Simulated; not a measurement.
# I2Sb2Se4Ni2, PBE: a self-consistent calculation at fixed positions

Program: an electronic-structure code (development build), plane waves with its own PAW datasets. The cell is a known structure type with other elements put in, then strained and with its atoms displaced. It was generated, and needn't be a real material.

## Input

Lengths are in Å, energies in eV and positions fractional. Keys for the starting density, mixing and convergence are left out.

```yaml
crystal:
  lattice:
    - [-0.028375, 3.996539, 0.09252]
    - [6.520786, -2.04509, -0.101699]
    - [0.30293, -0.233167, -9.781836]
  atoms:
    - { symbol: I, position: [0.399499, 0.738698, 0.919183] }
    - { symbol: I, position: [0.637682, 0.265852, 0.065292] }
    - { symbol: Sb, position: [0.360983, 0.577267, 0.33217] }
    - { symbol: Sb, position: [0.715473, 0.419927, 0.703652] }
    - { symbol: Se, position: [0.127557, 0.19666, 0.772672] }
    - { symbol: Se, position: [0.896244, 0.837354, 0.259612] }
    - { symbol: Se, position: [0.373642, 0.70889, 0.559067] }
    - { symbol: Se, position: [0.645174, 0.30498, 0.439047] }
    - { symbol: Ni, position: [0.003178, 0.996241, 0.486327] }
    - { symbol: Ni, position: [0.987313, 0.988994, 0.01292] }
kpoints:
  mp_grid: { grid: [5, 3, 2], shift: [0.0, 0.5, 0.0] }
magnetization:
  spin_polarized: false
scf:
  occupations: { method: fermi_dirac }
  lower_state_search: "off"
hamiltonian:
  pseudopotentials: { kind: paw }
  xc: pbe
basis:
  ecutwfc: 420
```

## Result

- Free energy: -61550.0444 eV per cell, -6155.0044 eV per atom (its zero depends on the PAW datasets)
- Energy extrapolated to zero smearing: -61549.8821 eV per cell
- Valence electrons: 164
- k-points at the start of the run: 16
- Spin: not polarised

Electrons near each atom are the smooth valence density's integral over a sphere (radii in Å: I 1.40, Sb 1.40, Se 1.40, Ni 1.38). The spheres may overlap, only waves up to 11 Å⁻¹ are summed, and the values aren't ionic charges.

| Atom | Electrons |
|---|---|
| I 1 | 15.07 |
| I 2 | 15.06 |
| Sb 3 | 13.21 |
| Sb 4 | 13.05 |
| Se 5 | 15.06 |
| Se 6 | 15.08 |
| Se 7 | 15.03 |
| Se 8 | 14.96 |
| Ni 9 | 17.05 |
| Ni 10 | 17.29 |

Long-wave Fourier components of the smooth valence density, as its integral over the cell times exp(-iG·r), in electrons:

| h k l | d, Å | Re | Im |
|---|---|---|---|
| 0 0 1 | 9.771 | -9.46 | -0.58 |
| 0 1 0 | 6.501 | 11.8 | 0.48 |
| 0 1 1 | 5.513 | 27.7 | -9.76 |
| 0 1 -1 | 5.318 | 0.77 | 1.78 |
| 0 0 2 | 4.886 | 25.4 | 11.1 |
| 0 1 2 | 3.981 | 17.2 | 0.95 |
| 0 1 -2 | 3.834 | 32.5 | 3.82 |
| 1 -1 0 | 3.831 | 24.1 | 2.20 |
| 1 0 0 | 3.804 | 5.59 | 4.68 |
| 1 -1 -1 | 3.636 | 6.87 | 7.36 |
| 1 0 -1 | 3.585 | -9.36 | 4.08 |
| 1 0 1 | 3.506 | 17.2 | 0.00 |
| 1 -1 1 | 3.500 | -7.51 | -6.39 |
| 0 0 3 | 3.257 | 8.38 | -11.5 |

This state isn't known to be the ground state.
